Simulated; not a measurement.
# HgClO2, revPBE: a self-consistent calculation at fixed positions

Program: an electronic-structure code (development build), plane waves with its own PAW datasets. The system is an isolated atom, molecule or cluster in a periodic box.

## Input

Lengths are in Å, energies in eV and positions fractional. Keys for the starting density, mixing and convergence are left out.

```yaml
crystal:
  lattice:
    - [13.030626, 0.0, 0.0]
    - [0.0, 13.030626, 0.0]
    - [0.0, 0.0, 13.030626]
  atoms:
    - { symbol: Hg, position: [0.5, 0.5, 0.5] }
    - { symbol: Cl, position: [0.665079406, 0.5, 0.5] }
    - { symbol: O, position: [0.436696413, 0.609645028, 0.5] }
    - { symbol: O, position: [0.436696413, 0.390354972, 0.5] }
kpoints:
  mp_grid: { grid: [1, 1, 1], shift: [0.0, 0.0, 0.0] }
magnetization:
  spin_polarized: false
scf:
  occupations: { method: gaussian, width: 0.0141 }
  lower_state_search: "off"
hamiltonian:
  pseudopotentials: { kind: paw }
  xc: revpbe
total_charge: 1
basis:
  ecutwfc: 420
```

## Result

- Free energy: -16024.3797 eV per cell, -4006.0949 eV per atom (its zero depends on the PAW datasets)
- Energy extrapolated to zero smearing: -16024.3797 eV per cell
- Valence electrons: 38
- k-points at the start of the run: 1
- Spin: not polarised

Electrons near each atom are the smooth valence density's integral over a sphere (radii in Å: Hg 1.40, Cl 1.28, O 0.95). The spheres may overlap, only waves up to 11 Å⁻¹ are summed, and the values aren't ionic charges.

| Atom | Electrons |
|---|---|
| Hg 1 | 20.22 |
| Cl 2 | 6.15 |
| O 3 | 5.68 |
| O 4 | 5.68 |

Long-wave Fourier components of the smooth valence density, as its integral over the cell times exp(-iG·r), in electrons:

| h k l | d, Å | Re | Im |
|---|---|---|---|
| 0 0 1 | 13.031 | -37.0 | 0.00 |
| 0 1 0 | 13.031 | -34.3 | 0.00 |
| 1 0 0 | 13.031 | -33.0 | 1.03 |
| 0 1 1 | 9.214 | 33.4 | 0.00 |
| 0 1 -1 | 9.214 | 33.4 | 0.00 |
| 1 0 1 | 9.214 | 32.2 | -0.91 |
| 1 0 -1 | 9.214 | 32.2 | -0.91 |
| 1 1 0 | 9.214 | 29.7 | -1.94 |
| 1 -1 0 | 9.214 | 29.7 | -1.94 |
| 1 1 1 | 7.523 | -29.0 | 1.80 |
| 1 1 -1 | 7.523 | -29.0 | 1.80 |
| 1 -1 1 | 7.523 | -29.0 | 1.80 |
| 1 -1 -1 | 7.523 | -29.0 | 1.80 |
| 0 0 2 | 6.515 | 34.3 | 0.00 |

This state isn't known to be the ground state.
